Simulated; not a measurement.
# Ca4Sb2P4, PBE: a self-consistent calculation at fixed positions

Program: an electronic-structure code (development build), plane waves with its own PAW datasets. The cell is a known structure type with other elements put in, at an estimated volume. It was generated, and needn't be a real material.

## Input

Lengths are in Å, energies in eV and positions fractional. Keys for the starting density, mixing and convergence are left out.

```yaml
crystal:
  lattice:
    - [4.203321, 0.0, 0.0]
    - [2.10166, -8.011332, 0.0]
    - [0.0, 0.0, -7.345574]
  atoms:
    - { symbol: Ca, position: [0.70535, 0.5893, 0.53265] }
    - { symbol: Ca, position: [0.29465, 0.4107, 0.03265] }
    - { symbol: Ca, position: [0.53542, 0.92916, 0.20223] }
    - { symbol: Ca, position: [0.46458, 0.07084, 0.70223] }
    - { symbol: Sb, position: [0.90593, 0.18814, 0.35003] }
    - { symbol: Sb, position: [0.09407, 0.81186, 0.85003] }
    - { symbol: P, position: [0.93936, 0.12128, 0.9999] }
    - { symbol: P, position: [0.06064, 0.87872, 0.4999] }
    - { symbol: P, position: [0.66727, 0.66546, 0.9285] }
    - { symbol: P, position: [0.33273, 0.33454, 0.4285] }
kpoints:
  mp_grid: { grid: [5, 3, 3], shift: [0.5, 0.5, 0.0] }
magnetization:
  spin_polarized: false
scf:
  occupations: { method: fermi_dirac }
  lower_state_search: "off"
hamiltonian:
  pseudopotentials: { kind: paw }
  xc: pbe
basis:
  ecutwfc: 420
```

## Result

- Free energy: -23263.7448 eV per cell, -2326.3745 eV per atom (its zero depends on the PAW datasets)
- Energy extrapolated to zero smearing: -23263.6694 eV per cell
- Valence electrons: 90
- k-points at the start of the run: 16
- Spin: not polarised

Electrons near each atom are the smooth valence density's integral over a sphere (radii in Å: Ca 1.40, Sb 1.40, P 1.39). The spheres may overlap, only waves up to 11 Å⁻¹ are summed, and the values aren't ionic charges.

| Atom | Electrons |
|---|---|
| Ca 1 | 8.40 |
| Ca 2 | 8.40 |
| Ca 3 | 8.50 |
| Ca 4 | 8.50 |
| Sb 5 | 13.32 |
| Sb 6 | 13.32 |
| P 7 | 4.51 |
| P 8 | 4.51 |
| P 9 | 4.63 |
| P 10 | 4.63 |

Long-wave Fourier components of the smooth valence density, as its integral over the cell times exp(-iG·r), in electrons:

| h k l | d, Å | Re | Im |
|---|---|---|---|
| 0 1 0 | 8.011 | 13.4 | 0.00 |
| 0 1 1 | 5.414 | -16.6 | 7.83 |
| 0 1 -1 | 5.414 | 16.6 | 7.83 |
| 1 0 0 | 4.066 | 3.42 | 0.00 |
| 1 1 0 | 4.066 | 3.43 | 0.00 |
| 0 2 0 | 4.006 | -3.35 | 0.00 |
| 0 0 2 | 3.673 | 3.40 | 10.9 |
| 1 0 1 | 3.557 | 7.31 | -11.9 |
| 1 0 -1 | 3.557 | -7.31 | -11.9 |
| 1 1 1 | 3.557 | -7.31 | 11.9 |
| 1 1 -1 | 3.557 | 7.31 | 11.9 |
| 0 2 1 | 3.517 | 2.40 | 13.5 |
| 0 2 -1 | 3.517 | -2.40 | 13.5 |
| 0 1 2 | 3.339 | -18.9 | 3.00 |

This state isn't known to be the ground state.
